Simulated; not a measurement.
# TeSi2Fe2, r2SCAN: a self-consistent calculation at fixed positions

Program: an electronic-structure code (development build), plane waves with its own PAW datasets. The cell is a known structure type with other elements put in, at an estimated volume. It was generated, and needn't be a real material.

## Input

Lengths are in Å, energies in eV and positions fractional. Keys for the starting density, mixing and convergence are left out.

```yaml
crystal:
  lattice:
    - [0.0, 4.256666, 0.0]
    - [4.256666, 0.0, 0.0]
    - [2.128333, 2.128333, -4.846169]
  atoms:
    - { symbol: Te, position: [0.0, 0.0, 0.0] }
    - { symbol: Si, position: [0.378, 0.378, 0.244] }
    - { symbol: Si, position: [0.622, 0.622, 0.756] }
    - { symbol: Fe, position: [0.75, 0.25, 0.5] }
    - { symbol: Fe, position: [0.25, 0.75, 0.5] }
kpoints:
  mp_grid: { grid: [5, 5, 4], shift: [0.0, 0.0, 0.5] }
magnetization:
  spin_polarized: false
scf:
  occupations: { method: cold, width: 0.0544 }
  lower_state_search: "off"
hamiltonian:
  pseudopotentials: { kind: paw }
  xc: r2scan
basis:
  ecutwfc: 500
```

## Result

- Free energy: -17241.4658 eV per cell, -3448.2932 eV per atom (its zero depends on the PAW datasets)
- Energy extrapolated to zero smearing: -17241.4658 eV per cell
- Valence electrons: 56
- k-points at the start of the run: 30
- Spin: not polarised

Electrons near each atom are the smooth valence density's integral over a sphere (radii in Å: Te 1.40, Si 1.40, Fe 1.40). The spheres may overlap, only waves up to 11 Å⁻¹ are summed, and the values aren't ionic charges.

| Atom | Electrons |
|---|---|
| Te 1 | 13.87 |
| Si 2 | 3.46 |
| Si 3 | 3.46 |
| Fe 4 | 15.61 |
| Fe 5 | 15.61 |

Long-wave Fourier components of the smooth valence density, as its integral over the cell times exp(-iG·r), in electrons:

| h k l | d, Å | Re | Im |
|---|---|---|---|
| 0 0 1 | 4.846 | -15.1 | 0.00 |
| 0 1 0 | 3.897 | 8.59 | 0.00 |
| 0 1 1 | 3.897 | 8.59 | 0.00 |
| 1 0 0 | 3.897 | 8.59 | 0.00 |
| 1 0 1 | 3.897 | 8.59 | 0.00 |
| 1 1 1 | 3.010 | -11.5 | 0.00 |
| 1 -1 0 | 3.010 | -11.5 | 0.00 |
| 0 1 2 | 2.574 | 8.87 | 0.00 |
| 0 1 -1 | 2.574 | 8.88 | 0.00 |
| 1 0 2 | 2.574 | 8.87 | 0.00 |
| 1 0 -1 | 2.574 | 8.88 | 0.00 |
| 1 1 0 | 2.557 | 28.7 | 0.00 |
| 1 1 2 | 2.557 | 28.7 | 0.00 |
| 1 -1 1 | 2.557 | 28.7 | 0.00 |

This state isn't known to be the ground state.
